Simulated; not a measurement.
# Ni3Se2Pb2, PBE: a self-consistent calculation at fixed positions

Program: an electronic-structure code (development build), plane waves with its own PAW datasets. The cell is a slab in vacuum. It was generated, and needn't be a real material.

## Input

Lengths are in Å, energies in eV and positions fractional. Keys for the starting density, mixing and convergence are left out.

```yaml
crystal:
  lattice:
    - [5.621408, 0.0, 0.0]
    - [2.812586, -5.031757, 0.0]
    - [0.0, 0.0, 15.224756]
  atoms:
    - { symbol: Ni, position: [0.223112, 0.677426, 0.184054] }
    - { symbol: Ni, position: [0.031711, 0.544517, 0.030984] }
    - { symbol: Ni, position: [0.70818, 0.683716, 0.178265] }
    - { symbol: Se, position: [0.595623, 0.434326, 0.275312] }
    - { symbol: Se, position: [0.819029, 0.954359, 0.108778] }
    - { symbol: Pb, position: [0.525977, 0.552917, 0.037683] }
    - { symbol: Pb, position: [0.197731, 0.192762, 0.183604] }
kpoints:
  mp_grid: { grid: [4, 4, 1], shift: [0.0, 0.5, 0.0] }
magnetization:
  spin_polarized: false
scf:
  occupations: { method: fermi_dirac }
  lower_state_search: "off"
hamiltonian:
  pseudopotentials: { kind: paw }
  xc: pbe
basis:
  ecutwfc: 420
```

## Result

- Free energy: -52268.9409 eV per cell, -7466.9916 eV per atom (its zero depends on the PAW datasets)
- Energy extrapolated to zero smearing: -52268.8296 eV per cell
- Valence electrons: 114
- k-points at the start of the run: 8
- Spin: not polarised

Electrons near each atom are the smooth valence density's integral over a sphere (radii in Å: Ni 1.38, Se 1.40, Pb 1.40). The spheres may overlap, only waves up to 11 Å⁻¹ are summed, and the values aren't ionic charges.

| Atom | Electrons |
|---|---|
| Ni 1 | 17.63 |
| Ni 2 | 17.33 |
| Ni 3 | 17.76 |
| Se 4 | 14.95 |
| Se 5 | 15.16 |
| Pb 6 | 11.99 |
| Pb 7 | 11.90 |

Long-wave Fourier components of the smooth valence density, as its integral over the cell times exp(-iG·r), in electrons:

| h k l | d, Å | Re | Im |
|---|---|---|---|
| 0 0 1 | 15.225 | 60.7 | -76.8 |
| 0 0 2 | 7.612 | -14.8 | -57.4 |
| 0 0 3 | 5.075 | -19.7 | -3.98 |
| 0 1 0 | 5.032 | -35.1 | 25.5 |
| 1 1 0 | 4.908 | 2.90 | 5.79 |
| 1 0 0 | 4.907 | 1.59 | 8.28 |
| 0 1 1 | 4.778 | -0.93 | 37.9 |
| 0 1 -1 | 4.778 | -32.9 | 1.35 |
| 1 1 1 | 4.672 | -9.29 | 2.77 |
| 1 1 -1 | 4.672 | -8.51 | 16.8 |
| 1 0 1 | 4.670 | 17.5 | 8.23 |
| 1 0 -1 | 4.670 | 6.59 | -1.79 |
| 0 1 2 | 4.198 | 20.7 | 2.00 |
| 0 1 -2 | 4.198 | -24.8 | -0.97 |

This state isn't known to be the ground state.
